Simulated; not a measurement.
# TiC, PBE0: a self-consistent calculation at fixed positions

Program: an electronic-structure code (development build), plane waves with its own PAW datasets. The cell is a known structure type with other elements put in, at an estimated volume. It was generated, and needn't be a real material.

## Input

Lengths are in Å, energies in eV and positions fractional. Keys for the starting density, mixing and convergence are left out.

```yaml
crystal:
  lattice:
    - [0.0, 2.223257, 2.223257]
    - [2.223257, 0.0, 2.223257]
    - [2.223257, 2.223257, 0.0]
  atoms:
    - { symbol: Ti, position: [0.0, 0.0, 0.0], spin: 1.0 }
    - { symbol: C, position: [0.5, 0.5, 0.5], spin: 0.0 }
kpoints:
  mp_grid: { grid: [4, 4, 4], shift: [0, 0, 0] }
magnetization:
  spin_polarized: true
scf:
  occupations: { method: fermi_dirac }
hamiltonian:
  pseudopotentials: { kind: paw }
  xc: pbe0
basis:
  ecutwfc: 420
```

## Result

The hybrid ran on the mesh above. Its free energy and density were then corrected to a 7×7×7 mesh, by adding the change that a PBE run showed between the two meshes.

- Free energy: -2751.9802 eV per cell, -1375.9901 eV per atom (its zero depends on the PAW datasets)
- Valence electrons: 16
- k-points at the start of the run: 8
- Spin: collinear, with every site's spin moment under 0.01 μB

Electrons near each atom are the smooth valence density's integral over a sphere (radii in Å: Ti 1.40, C 1.06). The spheres may overlap, only waves up to 11 Å⁻¹ are summed, and the values aren't ionic charges.

| Atom | Electrons |
|---|---|
| Ti 1 | 11.16 |
| C 2 | 3.85 |

Long-wave Fourier components of the smooth valence density, as its integral over the cell times exp(-iG·r), in electrons:

| h k l | d, Å | Re | Im |
|---|---|---|---|
| 0 0 1 | 2.567 | 4.27 | 0.00 |
| 0 1 0 | 2.567 | 4.27 | 0.00 |
| 1 0 0 | 2.567 | 4.27 | 0.00 |
| 1 1 1 | 2.567 | 4.27 | 0.00 |
| 0 1 1 | 2.223 | 6.91 | 0.00 |
| 1 0 1 | 2.223 | 6.91 | 0.00 |
| 1 1 0 | 2.223 | 6.91 | 0.00 |
| 1 2 1 | 1.572 | 3.75 | 0.00 |
| 2 1 1 | 1.572 | 3.75 | 0.00 |
| 0 1 -1 | 1.572 | 3.75 | 0.00 |
| 1 0 -1 | 1.572 | 3.75 | 0.00 |
| 1 1 2 | 1.572 | 3.75 | 0.00 |
| 1 -1 0 | 1.572 | 3.75 | 0.00 |
| 0 1 2 | 1.341 | 2.09 | 0.00 |

This state isn't known to be the ground state.
